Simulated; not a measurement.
# Y2S2, a composed functional: a self-consistent calculation at fixed positions

Program: an electronic-structure code (development build), plane waves with its own PAW datasets. The cell is strained, with displaced atoms. It was generated, and needn't be a real material.

## Input

Lengths are in Å, energies in eV and positions fractional. Keys for the starting density, mixing and convergence are left out.

```yaml
crystal:
  lattice:
    - [-2.676486, -0.021715, 2.705527]
    - [2.689676, 0.009394, 2.718718]
    - [0.031109, 5.43334, -0.012321]
  atoms:
    - { symbol: "Y", position: [0.022726, 0.988151, 0.477379] }
    - { symbol: "Y", position: [0.524642, 0.501361, 0.977437] }
    - { symbol: S, position: [0.955519, 0.018413, 0.008967] }
    - { symbol: S, position: [0.532501, 0.470787, 0.501042] }
kpoints:
  mp_grid: { grid: [3, 3, 2], shift: [0, 0, 0] }
magnetization:
  spin_polarized: false
scf:
  occupations: { method: cold, width: 0.0375 }
hamiltonian:
  pseudopotentials: { kind: paw }
  xc: { preset: r2scan0, exx: 0.227 }
basis:
  ecutwfc: 500
```

## Result

The hybrid ran on the mesh above. Its free energy and density were then corrected to a 5×5×4 mesh, by adding the change that an r2SCAN run showed between the two meshes.

- Free energy: -9538.3358 eV per cell, -2384.5839 eV per atom (its zero depends on the PAW datasets)
- Valence electrons: 34
- k-points at the start of the run: 10
- Spin: not polarised

Electrons near each atom are the smooth valence density's integral over a sphere (radii in Å: Y 1.40, S 1.32). The spheres may overlap, only waves up to 11 Å⁻¹ are summed, and the values aren't ionic charges.

| Atom | Electrons |
|---|---|
| Y 1 | 9.02 |
| Y 2 | 9.07 |
| S 3 | 5.68 |
| S 4 | 5.64 |

Long-wave Fourier components of the smooth valence density, as its integral over the cell times exp(-iG·r), in electrons:

| h k l | d, Å | Re | Im |
|---|---|---|---|
| 0 0 1 | 5.433 | -0.01 | -0.24 |
| 0 1 0 | 3.824 | 0.02 | -0.56 |
| 1 0 0 | 3.805 | -0.06 | 1.88 |
| 0 1 1 | 3.135 | -5.17 | -1.93 |
| 1 0 -1 | 3.134 | -5.02 | 3.60 |
| 0 1 -1 | 3.120 | -5.23 | 1.59 |
| 1 0 1 | 3.100 | -5.34 | 0.10 |
| 0 0 2 | 2.716 | 13.3 | 2.33 |
| 1 1 0 | 2.712 | 13.6 | -0.76 |
| 1 -1 0 | 2.683 | 12.9 | -1.63 |
| 1 1 -1 | 2.431 | -0.12 | 0.04 |
| 1 1 1 | 2.422 | 0.03 | -0.15 |
| 1 -1 -1 | 2.417 | 0.04 | 1.61 |
| 1 -1 1 | 2.395 | 0.06 | 1.42 |

This state isn't known to be the ground state.
